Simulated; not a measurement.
# Cl2Ti, r2SCAN: a self-consistent calculation at fixed positions

Program: an electronic-structure code (development build), plane waves with its own PAW datasets. The cell is a known structure type with other elements put in, at an estimated volume. It was generated, and needn't be a real material.

## Input

Lengths are in Å, energies in eV and positions fractional. Keys for the starting density, mixing and convergence are left out.

```yaml
crystal:
  lattice:
    - [3.495693, 0.0, 0.0]
    - [-1.747847, 3.027363, 0.0]
    - [0.0, 0.0, 6.253525]
  atoms:
    - { symbol: Cl, position: [0.3333, 0.6667, 0.25] }
    - { symbol: Cl, position: [0.6667, 0.3333, 0.75] }
    - { symbol: Ti, position: [0.0, 0.0, 0.0] }
kpoints:
  mp_grid: { grid: [6, 6, 3], shift: [0.0, 0.0, 0.5] }
magnetization:
  spin_polarized: false
scf:
  occupations: { method: gaussian, width: 0.0621 }
  lower_state_search: "off"
hamiltonian:
  pseudopotentials: { kind: paw }
  xc: r2scan
basis:
  ecutwfc: 500
```

## Result

- Free energy: -4676.2451 eV per cell, -1558.7484 eV per atom (its zero depends on the PAW datasets)
- Energy extrapolated to zero smearing: -4676.2407 eV per cell
- Valence electrons: 26
- k-points at the start of the run: 34
- Spin: not polarised

Electrons near each atom are the smooth valence density's integral over a sphere (radii in Å: Cl 1.28, Ti 1.40). The spheres may overlap, only waves up to 11 Å⁻¹ are summed, and the values aren't ionic charges.

| Atom | Electrons |
|---|---|
| Cl 1 | 6.27 |
| Cl 2 | 6.27 |
| Ti 3 | 10.72 |

Long-wave Fourier components of the smooth valence density, as its integral over the cell times exp(-iG·r), in electrons:

| h k l | d, Å | Re | Im |
|---|---|---|---|
| 0 0 1 | 6.253 | 10.3 | 0.00 |
| 0 0 2 | 3.127 | 0.11 | 0.00 |
| 0 1 0 | 3.027 | 3.78 | 0.00 |
| 1 0 0 | 3.027 | 3.78 | 0.00 |
| 1 -1 0 | 3.027 | 3.78 | 0.00 |
| 0 1 1 | 2.725 | 11.9 | 0.00 |
| 0 1 -1 | 2.725 | 1.49 | 0.00 |
| 1 0 1 | 2.725 | 1.49 | 0.00 |
| 1 0 -1 | 2.725 | 11.9 | 0.00 |
| 1 -1 1 | 2.725 | 11.9 | 0.00 |
| 1 -1 -1 | 2.725 | 1.49 | 0.00 |
| 0 1 2 | 2.175 | 7.27 | 0.00 |
| 0 1 -2 | 2.175 | 7.12 | 0.00 |
| 1 0 2 | 2.175 | 7.12 | 0.00 |

This state isn't known to be the ground state.
